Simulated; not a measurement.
# Cs2YCl6Na, PBE: a self-consistent calculation at fixed positions

Program: an electronic-structure code (development build), plane waves with its own PAW datasets. The cell is strained, with displaced atoms. It was generated, and needn't be a real material.

## Input

Lengths are in Å, energies in eV and positions fractional. Keys for the starting density, mixing and convergence are left out.

```yaml
crystal:
  lattice:
    - [-0.008401, 5.528009, 5.480672]
    - [5.518016, 0.040017, 5.432255]
    - [5.527129, 5.488704, 0.030904]
  atoms:
    - { symbol: Cs, position: [0.303688, 0.23012, 0.239391] }
    - { symbol: Cs, position: [0.814353, 0.712988, 0.730241] }
    - { symbol: "Y", position: [0.010077, 0.971341, 0.008624] }
    - { symbol: Cl, position: [0.724864, 0.196991, 0.301901] }
    - { symbol: Cl, position: [0.217392, 0.759502, 0.275552] }
    - { symbol: Cl, position: [0.265966, 0.784129, 0.743785] }
    - { symbol: Cl, position: [0.753069, 0.191258, 0.74713] }
    - { symbol: Cl, position: [0.239166, 0.24485, 0.784572] }
    - { symbol: Cl, position: [0.731811, 0.773425, 0.26345] }
    - { symbol: Na, position: [0.473903, 0.481996, 0.483898] }
kpoints:
  mp_grid: { grid: [3, 3, 3], shift: [0.5, 0.0, 0.5] }
magnetization:
  spin_polarized: false
scf:
  occupations: { method: fermi_dirac }
  lower_state_search: "off"
hamiltonian:
  pseudopotentials: { kind: paw }
  xc: pbe
basis:
  ecutwfc: 420
```

## Result

- Free energy: -23174.4821 eV per cell, -2317.4482 eV per atom (its zero depends on the PAW datasets)
- Energy extrapolated to zero smearing: -23174.4821 eV per cell
- Valence electrons: 80
- k-points at the start of the run: 14
- Spin: not polarised

Electrons near each atom are the smooth valence density's integral over a sphere (radii in Å: Cs 1.40, Y 1.40, Cl 1.28, Na 1.40). The spheres may overlap, only waves up to 11 Å⁻¹ are summed, and the values aren't ionic charges.

| Atom | Electrons |
|---|---|
| Cs 1 | 6.68 |
| Cs 2 | 6.68 |
| Y 3 | 8.76 |
| Cl 4 | 6.23 |
| Cl 5 | 6.26 |
| Cl 6 | 6.25 |
| Cl 7 | 6.20 |
| Cl 8 | 6.24 |
| Cl 9 | 6.24 |
| Na 10 | 8.29 |

Long-wave Fourier components of the smooth valence density, as its integral over the cell times exp(-iG·r), in electrons:

| h k l | d, Å | Re | Im |
|---|---|---|---|
| 1 0 0 | 6.371 | 0.67 | -1.86 |
| 1 1 1 | 6.358 | 2.23 | -3.07 |
| 0 0 1 | 6.310 | -2.23 | -1.03 |
| 0 1 0 | 6.296 | 6.85 | 0.93 |
| 0 1 1 | 5.527 | 14.9 | -1.11 |
| 1 0 1 | 5.488 | 15.3 | 2.18 |
| 1 1 0 | 5.441 | 13.8 | 8.88 |
| 1 1 2 | 3.894 | 12.7 | 1.84 |
| 1 -1 0 | 3.894 | 12.3 | -3.74 |
| 2 1 1 | 3.892 | 11.1 | -2.84 |
| 1 0 -1 | 3.883 | 12.8 | -6.01 |
| 1 2 1 | 3.871 | 12.3 | 10.2 |
| 0 1 -1 | 3.836 | 12.4 | 1.12 |
| 1 -1 -1 | 3.333 | 1.32 | -0.29 |

This state isn't known to be the ground state.
